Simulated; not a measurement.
# Mn2, PBE: a self-consistent calculation at fixed positions

Program: an electronic-structure code (development build), plane waves with its own PAW datasets. The cell is a known structure type with other elements put in, at an estimated volume. It was generated, and needn't be a real material.

## Input

Lengths are in Å, energies in eV and positions fractional. Keys for the starting density, mixing and convergence are left out.

```yaml
crystal:
  lattice:
    - [2.90259276, 0.0, 0.0]
    - [0.0, 2.90259276, 0.0]
    - [0.0, 0.0, 2.90259276]
  atoms:
    - { symbol: Mn, position: [0.0, 0.0, 0.0], spin: 2.81, spin_axis: [0.61006, 0.70389, -0.36384] }
    - { symbol: Mn, position: [0.5, 0.5, 0.5], spin: 2.81, spin_axis: [0.4664, 0.19071, 0.86377] }
kpoints:
  mp_grid: { grid: [6, 6, 6], shift: [0.5, 0.5, 0.5] }
magnetization:
  noncollinear: true
  spin_orbit: false
scf:
  occupations: { method: methfessel_paxton, width: 0.159 }
hamiltonian:
  pseudopotentials: { kind: paw }
  xc: pbe
basis:
  ecutwfc: 420
```

## Result

The moments were held by a constraint that the input above leaves out: spin_locking {"lock_directions": true}.

- Free energy: -7797.2655 eV per cell, -3898.6328 eV per atom (its zero depends on the PAW datasets)
- Energy extrapolated to zero smearing: -7797.2626 eV per cell
- Valence electrons: 30
- k-points at the start of the run: 10
- Spin: spinor wavefunctions
- Total spin moment of the cell: about (1.9, 1.6, 0.9) μB

Electrons near each atom are the smooth valence density's integral over a sphere (radii in Å: Mn 1.40). The spheres may overlap, only waves up to 11 Å⁻¹ are summed, and the values aren't ionic charges. The spin moments are the program's own, under a smooth weight round each atom that overlaps its neighbours', so an atom can show some of a neighbour's spin and they needn't add up to the total.

| Atom | Electrons | Spin moment (x, y, z), μB |
|---|---|---|
| Mn 1 | 14.79 | 1.04, 1.18, -0.57 |
| Mn 2 | 14.79 | 0.80, 0.35, 1.43 |

Long-wave Fourier components of the smooth valence density, as its integral over the cell times exp(-iG·r), in electrons:

| h k l | d, Å | Re | Im |
|---|---|---|---|
| 0 1 1 | 2.052 | 15.3 | 0.00 |
| 0 1 -1 | 2.052 | 15.3 | 0.00 |
| 1 0 1 | 2.052 | 15.3 | 0.00 |
| 1 0 -1 | 2.052 | 15.3 | 0.00 |
| 1 1 0 | 2.052 | 15.3 | 0.00 |
| 1 -1 0 | 2.052 | 15.3 | 0.00 |
| 0 0 2 | 1.451 | 9.83 | 0.00 |
| 0 2 0 | 1.451 | 9.83 | 0.00 |
| 2 0 0 | 1.451 | 9.83 | 0.00 |
| 1 1 2 | 1.185 | 6.60 | 0.00 |
| 1 1 -2 | 1.185 | 6.60 | 0.00 |
| 1 2 1 | 1.185 | 6.60 | 0.00 |
| 1 2 -1 | 1.185 | 6.60 | 0.00 |
| 1 -2 1 | 1.185 | 6.60 | 0.00 |
